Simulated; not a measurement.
# Ti4O6, r2SCAN: a self-consistent calculation at fixed positions

Program: an electronic-structure code (development build), plane waves with its own PAW datasets. The cell is a known structure type with other elements put in, at an estimated volume. It was generated, and needn't be a real material.

## Input

Lengths are in Å, energies in eV and positions fractional. Keys for the starting density, mixing and convergence are left out.

```yaml
crystal:
  lattice:
    - [0.0, 2.955052, 0.0]
    - [5.942018, -1.477526, 0.0]
    - [1.348547, 0.0, -5.477914]
  atoms:
    - { symbol: Ti, position: [0.0905, 0.181, 0.2054], spin: 1.0 }
    - { symbol: Ti, position: [0.9095, 0.819, 0.7946], spin: -1.0 }
    - { symbol: Ti, position: [0.65866, 0.31732, 0.68598], spin: 1.0 }
    - { symbol: Ti, position: [0.34134, 0.68268, 0.31402], spin: -1.0 }
    - { symbol: O, position: [0.1645, 0.329, 0.8902] }
    - { symbol: O, position: [0.8355, 0.671, 0.1098] }
    - { symbol: O, position: [0.1733, 0.3466, 0.4368] }
    - { symbol: O, position: [0.8267, 0.6534, 0.5632] }
    - { symbol: O, position: [0.4959, 0.9918, 0.7434] }
    - { symbol: O, position: [0.5041, 0.0082, 0.2566] }
kpoints:
  mp_grid: { grid: [6, 3, 4], shift: [0.0, 0.5, 0.5] }
magnetization:
  spin_polarized: true
scf:
  occupations: { method: fermi_dirac }
hamiltonian:
  pseudopotentials: { kind: paw }
  xc: r2scan
basis:
  ecutwfc: 500
```

## Result

- Free energy: -13440.5377 eV per cell, -1344.0538 eV per atom (its zero depends on the PAW datasets)
- Energy extrapolated to zero smearing: -13440.4358 eV per cell
- Valence electrons: 84
- k-points at the start of the run: 36
- Spin: collinear
- Total spin moment of the cell: about 0.0 μB

Electrons near each atom are the smooth valence density's integral over a sphere (radii in Å: Ti 1.40, O 0.95). The spheres may overlap, only waves up to 11 Å⁻¹ are summed, and the values aren't ionic charges. The spin moments are the program's own, from other spheres that don't overlap.

| Atom | Electrons | Spin moment, μB |
|---|---|---|
| Ti 1 | 12.97 | 0.02 |
| Ti 2 | 12.97 | -0.02 |
| Ti 3 | 12.44 | 0.45 |
| Ti 4 | 12.44 | -0.45 |
| O 5 | 5.95 | 0.00 |
| O 6 | 5.95 | 0.00 |
| O 7 | 5.96 | 0.00 |
| O 8 | 5.96 | 0.00 |
| O 9 | 6.00 | -0.02 |
| O 10 | 6.00 | 0.02 |

Long-wave Fourier components of the smooth valence density, as its integral over the cell times exp(-iG·r), in electrons:

| h k l | d, Å | Re | Im |
|---|---|---|---|
| 0 1 0 | 5.770 | -0.41 | 0.00 |
| 0 0 1 | 5.478 | -4.43 | 0.00 |
| 0 1 1 | 4.553 | 7.88 | 0.00 |
| 0 1 -1 | 3.569 | 4.29 | 0.00 |
| 0 2 0 | 2.885 | -17.7 | 0.00 |
| 1 0 0 | 2.863 | 3.93 | 0.00 |
| 1 -1 0 | 2.863 | 3.93 | 0.00 |
| 0 2 1 | 2.849 | -22.5 | 0.00 |
| 0 1 2 | 2.741 | -16.7 | 0.00 |
| 0 0 2 | 2.739 | -21.8 | 0.00 |
| 1 0 1 | 2.601 | -9.04 | 0.00 |
| 1 -1 -1 | 2.601 | -9.04 | 0.00 |
| 1 0 -1 | 2.478 | 19.8 | 0.00 |
| 1 -1 1 | 2.478 | 19.8 | 0.00 |

This state isn't known to be the ground state.
